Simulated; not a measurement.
# OH, r2SCAN: a self-consistent calculation at fixed positions

Program: an electronic-structure code (development build), plane waves with its own PAW datasets. The cell is a known structure type with other elements put in, then strained and with its atoms displaced. It was generated, and needn't be a real material.

## Input

Lengths are in Å, energies in eV and positions fractional. Keys for the starting density, mixing and convergence are left out.

```yaml
crystal:
  lattice:
    - [0.001501, 1.863097, 1.881847]
    - [1.870301, 0.00289, 1.880458]
    - [1.878789, 1.870195, -0.005597]
  atoms:
    - { symbol: O, position: [0.576301, 0.454065, 0.462563] }
    - { symbol: H, position: [0.041913, 0.991561, 0.00968] }
kpoints:
  mp_grid: { grid: [8, 8, 8], shift: [0.5, 0.0, 0.5] }
magnetization:
  spin_polarized: false
scf:
  occupations: { method: fermi_dirac }
  lower_state_search: "off"
hamiltonian:
  pseudopotentials: { kind: paw }
  xc: r2scan
basis:
  ecutwfc: 500
```

## Result

- Free energy: -579.1824 eV per cell, -289.5912 eV per atom (its zero depends on the PAW datasets)
- Energy extrapolated to zero smearing: -579.1504 eV per cell
- Valence electrons: 7
- k-points at the start of the run: 256
- Spin: not polarised

Electrons near each atom are the smooth valence density's integral over a sphere (radii in Å: O 0.95, H 0.66). The spheres may overlap, only waves up to 11 Å⁻¹ are summed, and the values aren't ionic charges.

| Atom | Electrons |
|---|---|
| O 1 | 5.28 |
| H 2 | 0.34 |

Long-wave Fourier components of the smooth valence density, as its integral over the cell times exp(-iG·r), in electrons:

| h k l | d, Å | Re | Im |
|---|---|---|---|
| 0 0 1 | 2.172 | -2.86 | -0.78 |
| 1 1 1 | 2.164 | -2.95 | -0.23 |
| 1 0 0 | 2.161 | -2.58 | 1.42 |
| 0 1 0 | 2.159 | -2.80 | -0.91 |
| 1 1 0 | 1.884 | 2.78 | -0.54 |
| 0 1 1 | 1.874 | 2.46 | 1.28 |
| 1 0 1 | 1.865 | 2.70 | -0.69 |
| 1 0 -1 | 1.331 | 1.06 | -0.85 |
| 0 1 -1 | 1.327 | 1.37 | 0.08 |
| 1 2 1 | 1.326 | 1.30 | 0.39 |
| 1 1 2 | 1.325 | 1.31 | 0.31 |
| 2 1 1 | 1.324 | 1.24 | -0.59 |
| 1 -1 0 | 1.318 | 0.99 | -0.90 |
| 1 1 -1 | 1.137 | -0.69 | 0.34 |

This state isn't known to be the ground state.
